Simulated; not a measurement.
# Cl6Am2, a composed functional: a self-consistent calculation at fixed positions

Program: an electronic-structure code (development build), plane waves with its own PAW datasets. The cell matches entry 2106266 of the Crystallography Open Database, at 1.041 times its volume per atom.

## Input

Lengths are in Å, energies in eV and positions fractional. Keys for the starting density, mixing and convergence are left out.

```yaml
crystal:
  lattice:
    - [7.481009, 0.0, 0.0]
    - [-3.740504, 6.478744, 0.0]
    - [0.0, 0.0, 4.270519]
  atoms:
    - { symbol: Cl, position: [0.3877, 0.3019, 0.25] }
    - { symbol: Cl, position: [0.0858, 0.3877, 0.75] }
    - { symbol: Cl, position: [0.6981, 0.0858, 0.25] }
    - { symbol: Cl, position: [0.6123, 0.6981, 0.75] }
    - { symbol: Cl, position: [0.9142, 0.6123, 0.25] }
    - { symbol: Cl, position: [0.3019, 0.9142, 0.75] }
    - { symbol: Am, position: [0.3333, 0.6667, 0.25] }
    - { symbol: Am, position: [0.6666, 0.3333, 0.75] }
kpoints:
  mp_grid: { grid: [3, 3, 4], shift: [0.0, 0.0, 0.0] }
magnetization:
  spin_polarized: false
scf:
  occupations: { method: fermi_dirac }
  lower_state_search: standard
hamiltonian:
  pseudopotentials: { kind: paw }
  xc: { exchange: r2scan, correlation: pbesol }
basis:
  ecutwfc: 500
```

## Result

- Free energy: -37806.0128 eV per cell, -4725.7516 eV per atom (its zero depends on the PAW datasets)
- Energy extrapolated to zero smearing: -37806.0117 eV per cell
- Valence electrons: 76
- k-points at the start of the run: 19 (the crystal's symmetry wasn't imposed)
- Spin: not polarised

Electrons near each atom are the smooth valence density's integral over a sphere (radii in Å: Cl 1.28, Am 1.40). The spheres may overlap, only waves up to 11 Å⁻¹ are summed, and the values aren't ionic charges.

| Atom | Electrons |
|---|---|
| Cl 1 | 6.28 |
| Cl 2 | 6.28 |
| Cl 3 | 6.28 |
| Cl 4 | 6.28 |
| Cl 5 | 6.28 |
| Cl 6 | 6.28 |
| Am 7 | 14.07 |
| Am 8 | 14.07 |

Long-wave Fourier components of the smooth valence density, as the integral over the cell of the density times exp(-iG·r), in electrons:

| h k l | d, Å | Re | Im |
|---|---|---|---|
| 1 0 0 | 6.479 | -16.7 | 0.00 |
| 0 1 0 | 6.479 | -16.7 | 0.00 |
| 1 -1 0 | 6.479 | -16.7 | 0.00 |
| 1 1 0 | 3.740 | 10.6 | 0.01 |
| 2 -1 0 | 3.740 | 10.6 | 0.01 |
| 1 -2 0 | 3.740 | 10.6 | 0.01 |
| 1 0 1 | 3.566 | -10.3 | -0.01 |
| 1 0 -1 | 3.566 | 10.3 | 0.00 |
| 0 1 1 | 3.566 | 10.3 | -0.01 |
| 0 1 -1 | 3.566 | -10.3 | -0.01 |
| 1 -1 1 | 3.566 | 10.3 | 0.01 |
| 1 -1 -1 | 3.566 | -10.3 | 0.00 |
| 2 0 0 | 3.239 | -10.3 | -0.01 |
| 0 2 0 | 3.239 | -10.4 | 0.00 |

This state isn't known to be the ground state.
